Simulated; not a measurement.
# Si2Mo2PrP, r2SCAN: a self-consistent calculation at fixed positions

Program: an electronic-structure code (development build), plane waves with its own PAW datasets. The cell is a known structure type with other elements put in, at an estimated volume. It was generated, and needn't be a real material.

## Input

Lengths are in Å, energies in eV and positions fractional. Keys for the starting density, mixing and convergence are left out.

```yaml
crystal:
  lattice:
    - [4.297126, 0.0, 0.0]
    - [0.0, 4.297126, 0.0]
    - [0.0, 0.0, 5.516135]
  atoms:
    - { symbol: Si, position: [0.5, 0.5, 0.2788] }
    - { symbol: Si, position: [0.5, 0.5, 0.7212] }
    - { symbol: Mo, position: [0.0, 0.5, 0.0] }
    - { symbol: Mo, position: [0.5, 0.0, 0.0] }
    - { symbol: Pr, position: [0.0, 0.0, 0.5] }
    - { symbol: P, position: [0.0, 0.0, 0.0] }
kpoints:
  mp_grid: { grid: [4, 4, 3], shift: [0.0, 0.0, 0.5] }
magnetization:
  spin_polarized: false
scf:
  occupations: { method: cold, width: 0.0578 }
  lower_state_search: standard
hamiltonian:
  pseudopotentials: { kind: paw }
  xc: r2scan
basis:
  ecutwfc: 500
```

## Result

- Free energy: -18921.8218 eV per cell, -3153.6370 eV per atom (its zero depends on the PAW datasets)
- Energy extrapolated to zero smearing: -18921.8198 eV per cell
- Valence electrons: 54
- k-points at the start of the run: 12
- Spin: not polarised

Electrons near each atom are the smooth valence density's integral over a sphere (radii in Å: Si 1.40, Mo 1.40, Pr 1.40, P 1.39). The spheres may overlap, only waves up to 11 Å⁻¹ are summed, and the values aren't ionic charges.

| Atom | Electrons |
|---|---|
| Si 1 | 3.50 |
| Si 2 | 3.50 |
| Mo 3 | 13.28 |
| Mo 4 | 13.28 |
| Pr 5 | 10.44 |
| P 6 | 6.37 |

Long-wave Fourier components of the smooth valence density, as its integral over the cell times exp(-iG·r), in electrons:

| h k l | d, Å | Re | Im |
|---|---|---|---|
| 0 0 1 | 5.516 | 16.1 | 0.00 |
| 0 1 0 | 4.297 | 7.04 | 0.00 |
| 1 0 0 | 4.297 | 7.04 | 0.00 |
| 0 1 1 | 3.390 | -3.70 | 0.00 |
| 0 1 -1 | 3.390 | -3.70 | 0.00 |
| 1 0 1 | 3.390 | -3.70 | 0.00 |
| 1 0 -1 | 3.390 | -3.70 | 0.00 |
| 1 1 0 | 3.038 | -6.03 | 0.00 |
| 1 -1 0 | 3.038 | -6.03 | 0.00 |
| 0 0 2 | 2.758 | 18.9 | 0.00 |
| 1 1 1 | 2.662 | -16.9 | 0.00 |
| 1 1 -1 | 2.662 | -16.9 | 0.00 |
| 1 -1 1 | 2.662 | -16.9 | 0.00 |
| 1 -1 -1 | 2.662 | -16.9 | 0.00 |

This state isn't known to be the ground state.
